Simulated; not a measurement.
# Rb2F8Au2, PBE: a self-consistent calculation at fixed positions

Program: an electronic-structure code (development build), plane waves with its own PAW datasets. The cell is strained, with displaced atoms. It was generated, and needn't be a real material.

## Input

Lengths are in Å, energies in eV and positions fractional. Keys for the starting density, mixing and convergence are left out.

```yaml
crystal:
  lattice:
    - [0.069974, 6.068996, -0.05592]
    - [6.124233, 0.069974, 0.027577]
    - [3.070665, 3.123098, -5.821511]
  atoms:
    - { symbol: Rb, position: [0.251737, 0.249814, 0.494102] }
    - { symbol: Rb, position: [0.740937, 0.756831, 0.499401] }
    - { symbol: F, position: [0.78262, 0.271511, 0.766724] }
    - { symbol: F, position: [0.289604, 0.453941, 0.762564] }
    - { symbol: F, position: [0.461076, 0.961316, 0.757199] }
    - { symbol: F, position: [0.955191, 0.770059, 0.753411] }
    - { symbol: F, position: [0.717128, 0.538863, 0.23909] }
    - { symbol: F, position: [0.228527, 0.719548, 0.227289] }
    - { symbol: F, position: [0.038029, 0.213965, 0.242637] }
    - { symbol: F, position: [0.543483, 0.041853, 0.243396] }
    - { symbol: Au, position: [0.500204, 0.005566, 0.995962] }
    - { symbol: Au, position: [0.99783, 0.495999, 0.005289] }
kpoints:
  mp_grid: { grid: [4, 4, 3], shift: [0.5, 0.5, 0.5] }
magnetization:
  spin_polarized: false
scf:
  occupations: { method: fermi_dirac }
  lower_state_search: "off"
hamiltonian:
  pseudopotentials: { kind: paw }
  xc: pbe
basis:
  ecutwfc: 420
```

## Result

- Free energy: -39299.2100 eV per cell, -3274.9342 eV per atom (its zero depends on the PAW datasets)
- Energy extrapolated to zero smearing: -39299.2100 eV per cell
- Valence electrons: 112
- k-points at the start of the run: 24
- Spin: not polarised

Electrons near each atom are the smooth valence density's integral over a sphere (radii in Å: Rb 1.40, F 0.96, Au 1.40). The spheres may overlap, only waves up to 11 Å⁻¹ are summed, and the values aren't ionic charges.

| Atom | Electrons |
|---|---|
| Rb 1 | 7.50 |
| Rb 2 | 7.51 |
| F 3 | 6.70 |
| F 4 | 6.67 |
| F 5 | 6.67 |
| F 6 | 6.65 |
| F 7 | 6.70 |
| F 8 | 6.68 |
| F 9 | 6.67 |
| F 10 | 6.65 |
| Au 11 | 18.06 |
| Au 12 | 18.07 |

Long-wave Fourier components of the smooth valence density, as its integral over the cell times exp(-iG·r), in electrons:

| h k l | d, Å | Re | Im |
|---|---|---|---|
| 0 0 1 | 5.806 | 22.0 | -0.37 |
| 0 1 0 | 5.437 | 0.51 | -1.30 |
| 1 0 1 | 5.419 | 0.06 | -0.94 |
| 0 1 1 | 5.395 | -0.98 | -0.18 |
| 1 0 0 | 5.337 | -1.21 | 0.65 |
| 1 1 1 | 4.360 | -31.0 | -0.74 |
| 1 -1 0 | 4.261 | -30.8 | 0.63 |
| 1 1 2 | 3.498 | -36.0 | -0.86 |
| 1 1 0 | 3.475 | -36.2 | 0.07 |
| 1 -1 1 | 3.468 | -36.6 | -0.41 |
| 1 -1 -1 | 3.404 | -36.7 | -0.49 |
| 1 0 2 | 3.291 | -0.40 | -2.14 |
| 0 1 -1 | 3.286 | -0.64 | -1.27 |
| 0 1 2 | 3.258 | 2.38 | 1.09 |

This state isn't known to be the ground state.
